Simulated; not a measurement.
# FeBr2, r2SCAN with spin-orbit coupling: a self-consistent calculation at fixed positions

Program: an electronic-structure code (development build), plane waves with its own PAW datasets. The cell is strained, with displaced atoms. It was generated, and needn't be a real material.

## Input

Lengths are in Å, energies in eV and positions fractional. Keys for the starting density, mixing and convergence are left out.

```yaml
crystal:
  lattice:
    - [3.649589, -0.034392, -0.020135]
    - [-1.854579, 3.236629, 0.017971]
    - [-0.033218, 0.015057, 5.914986]
  atoms:
    - { symbol: Fe, position: [0.975205, 0.958298, 0.032481] }
    - { symbol: Br, position: [0.359276, 0.739369, 0.263437] }
    - { symbol: Br, position: [0.678878, 0.324426, 0.787342] }
kpoints:
  mp_grid: { grid: [6, 6, 3], shift: [0.0, 0.5, 0.0] }
magnetization:
  noncollinear: true
  spin_orbit: true
scf:
  occupations: { method: fermi_dirac }
hamiltonian:
  pseudopotentials: { kind: paw_fr }
  xc: r2scan
basis:
  ecutwfc: 500
```

## Result

- Free energy: -10064.0139 eV per cell, -3354.6713 eV per atom (its zero depends on the PAW datasets)
- Energy extrapolated to zero smearing: -10064.0127 eV per cell
- Valence electrons: 30
- k-points at the start of the run: 54
- Spin: spinor wavefunctions, with every site's spin moment under 0.01 μB

Electrons near each atom are the smooth valence density's integral over a sphere (radii in Å: Fe 1.40, Br 1.40). The spheres may overlap, only waves up to 11 Å⁻¹ are summed, and the values aren't ionic charges.

| Atom | Electrons |
|---|---|
| Fe 1 | 15.48 |
| Br 2 | 6.20 |
| Br 3 | 6.12 |

Long-wave Fourier components of the smooth valence density, as the integral over the cell of the density times exp(-iG·r), in electrons:

| h k l | d, Å | Re | Im |
|---|---|---|---|
| 0 0 1 | 5.915 | 15.0 | -3.05 |
| 0 1 0 | 3.219 | 9.76 | 3.43 |
| 1 -1 0 | 3.200 | 7.46 | -1.61 |
| 1 0 0 | 3.149 | 8.26 | 2.23 |
| 0 0 2 | 2.957 | 5.23 | -2.80 |
| 0 1 1 | 2.833 | 15.5 | -0.99 |
| 1 -1 -1 | 2.829 | 7.08 | 0.09 |
| 0 1 -1 | 2.822 | 4.85 | 5.22 |
| 1 -1 1 | 2.800 | 13.8 | -3.62 |
| 1 0 -1 | 2.788 | 14.1 | 4.03 |
| 1 0 1 | 2.772 | 6.76 | 0.70 |
| 1 -1 -2 | 2.185 | 9.98 | 3.23 |
| 0 1 2 | 2.183 | 9.94 | -1.80 |
| 0 1 -2 | 2.172 | 7.30 | 5.71 |

A later search on this cell and these settings reached a state 433 meV per atom lower, so the state above isn't the ground state.
